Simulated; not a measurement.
# K2PbCl6, PBE0: a self-consistent calculation at fixed positions

Program: an electronic-structure code (development build), plane waves with its own PAW datasets. The cell is a known structure type with other elements put in, then strained and with its atoms displaced. It was generated, and needn't be a real material.

## Input

Lengths are in Å, energies in eV and positions fractional. Keys for the starting density, mixing and convergence are left out.

```yaml
crystal:
  lattice:
    - [0.078444, 4.988252, 4.982344]
    - [5.135076, -0.047094, 5.107882]
    - [5.096254, 5.074968, -0.008273]
  atoms:
    - { symbol: K, position: [0.246315, 0.22267, 0.274639] }
    - { symbol: K, position: [0.713736, 0.745111, 0.769986] }
    - { symbol: Pb, position: [0.982936, 0.998467, 0.008968] }
    - { symbol: Cl, position: [0.752789, 0.230794, 0.230428] }
    - { symbol: Cl, position: [0.23267, 0.758826, 0.256621] }
    - { symbol: Cl, position: [0.252649, 0.765176, 0.738141] }
    - { symbol: Cl, position: [0.771794, 0.238171, 0.766414] }
    - { symbol: Cl, position: [0.237688, 0.210757, 0.768852] }
    - { symbol: Cl, position: [0.743564, 0.747248, 0.262121] }
kpoints:
  mp_grid: { grid: [2, 2, 2], shift: [0, 0, 0] }
magnetization:
  spin_polarized: false
scf:
  occupations: { method: methfessel_paxton, width: 0.0687 }
hamiltonian:
  pseudopotentials: { kind: paw }
  xc: pbe0
basis:
  ecutwfc: 420
```

## Result

The hybrid ran on the mesh above. Its free energy and density were then corrected to a 3×3×3 mesh, by adding the change that a PBE run showed between the two meshes.

- Free energy: -21477.8258 eV per cell, -2386.4251 eV per atom (its zero depends on the PAW datasets)
- Valence electrons: 74
- k-points at the start of the run: 8
- Spin: not polarised

Electrons near each atom are the smooth valence density's integral over a sphere (radii in Å: K 1.40, Pb 1.40, Cl 1.28). The spheres may overlap, only waves up to 11 Å⁻¹ are summed, and the values aren't ionic charges.

| Atom | Electrons |
|---|---|
| K 1 | 7.78 |
| K 2 | 7.78 |
| Pb 3 | 12.27 |
| Cl 4 | 6.32 |
| Cl 5 | 6.23 |
| Cl 6 | 6.23 |
| Cl 7 | 6.32 |
| Cl 8 | 6.30 |
| Cl 9 | 6.23 |

Long-wave Fourier components of the smooth valence density, as the integral over the cell of the density times exp(-iG·r), in electrons:

| h k l | d, Å | Re | Im |
|---|---|---|---|
| 0 1 0 | 5.924 | 15.8 | 0.50 |
| 0 0 1 | 5.864 | 12.0 | -0.60 |
| 1 1 1 | 5.851 | 15.9 | 0.93 |
| 1 0 0 | 5.731 | 11.4 | 0.90 |
| 0 1 1 | 5.075 | 8.01 | -1.51 |
| 1 0 1 | 5.054 | 8.12 | 2.17 |
| 1 1 0 | 5.047 | 8.40 | -4.09 |
| 1 2 1 | 3.621 | 12.0 | -0.63 |
| 0 1 -1 | 3.620 | 11.3 | -0.10 |
| 1 1 2 | 3.596 | 11.7 | -0.99 |
| 1 -1 0 | 3.566 | 11.3 | 0.95 |
| 1 0 -1 | 3.538 | 10.8 | 4.58 |
| 2 1 1 | 3.525 | 11.1 | 3.95 |
| 1 2 0 | 3.085 | 7.07 | 0.19 |

This state isn't known to be the ground state.
